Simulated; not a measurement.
# CeHg6, PBE +U: a self-consistent calculation at fixed positions

Program: an electronic-structure code (development build), plane waves with its own PAW datasets. The cell is a known structure type with other elements put in, at an estimated volume. It was generated, and needn't be a real material.

## Input

Lengths are in Å, energies in eV and positions fractional. Keys for the starting density, mixing and convergence are left out.

```yaml
crystal:
  lattice:
    - [5.74622847, 0.0, 0.0]
    - [0.0, 5.74622847, 0.0]
    - [0.0, 0.0, 5.74622847]
  atoms:
    - { symbol: Ce, position: [0.0, 0.0, 0.0], spin: 1.0 }
    - { symbol: Hg, position: [0.207, 0.5, 0.5], spin: 0.0 }
    - { symbol: Hg, position: [0.5, 0.207, 0.5], spin: 0.0 }
    - { symbol: Hg, position: [0.793, 0.5, 0.5], spin: 0.0 }
    - { symbol: Hg, position: [0.5, 0.793, 0.5], spin: 0.0 }
    - { symbol: Hg, position: [0.5, 0.5, 0.207], spin: 0.0 }
    - { symbol: Hg, position: [0.5, 0.5, 0.793], spin: 0.0 }
kpoints:
  mp_grid: { grid: [3, 3, 3], shift: [0.0, 0.0, 0.0] }
magnetization:
  spin_polarized: true
scf:
  occupations: { method: tetrahedron }
hamiltonian:
  pseudopotentials: { kind: paw }
  xc: pbe
  hubbard:
    projectors: all-electron-ortho-atomic
    sites: [{ species: Ce, l: f, u_eff: 2.91 }]
basis:
  ecutwfc: 420
```

## Result

- Free energy: -89437.5044 eV per cell, -12776.7863 eV per atom (its zero depends on the PAW datasets)
- Valence electrons: 132
- k-points at the start of the run: 14 (the crystal's symmetry wasn't imposed)
- Spin: collinear
- Total spin moment of the cell: about 2.0 μB

Electrons near each atom are the smooth valence density's integral over a sphere (radii in Å: Ce 1.40, Hg 1.40). The spheres may overlap, only waves up to 11 Å⁻¹ are summed, and the values aren't ionic charges. The spin moments are the program's own, from other spheres that don't overlap.

| Atom | Electrons | Spin moment, μB |
|---|---|---|
| Ce 1 | 9.27 | 1.70 |
| Hg 2 | 19.56 | 0.01 |
| Hg 3 | 19.56 | 0.01 |
| Hg 4 | 19.56 | 0.01 |
| Hg 5 | 19.56 | 0.01 |
| Hg 6 | 19.56 | 0.01 |
| Hg 7 | 19.56 | 0.01 |

Eigenvalues of the Hubbard occupation matrices (spin up; spin down):

- Ce 1 4f: 0.00 0.00 0.00 0.00 0.00 0.60 0.98; 0.00 0.00 0.00 0.00 0.00 0.00 0.00

Long-wave Fourier components of the smooth valence density, as its integral over the cell times exp(-iG·r), in electrons:

| h k l | d, Å | Re | Im |
|---|---|---|---|
| 0 0 1 | 5.746 | -51.3 | 0.00 |
| 0 1 0 | 5.746 | -51.3 | 0.00 |
| 1 0 0 | 5.746 | -51.3 | 0.00 |
| 0 1 1 | 4.063 | 20.8 | 0.00 |
| 0 1 -1 | 4.063 | 20.9 | 0.00 |
| 1 0 1 | 4.063 | 20.8 | 0.00 |
| 1 0 -1 | 4.063 | 20.9 | 0.00 |
| 1 1 0 | 4.063 | 20.8 | 0.00 |
| 1 -1 0 | 4.063 | 20.9 | 0.00 |
| 1 1 1 | 3.318 | 27.0 | 0.00 |
| 1 1 -1 | 3.318 | 27.0 | 0.00 |
| 1 -1 1 | 3.318 | 27.0 | 0.00 |
| 1 -1 -1 | 3.318 | 27.0 | 0.00 |
| 0 0 2 | 2.873 | 31.8 | 0.00 |

A later search on this cell and these settings reached a state 7.4 meV per atom lower, so the state above isn't the ground state. An open f shell has many self-consistent states, and a run often ends in a higher one.
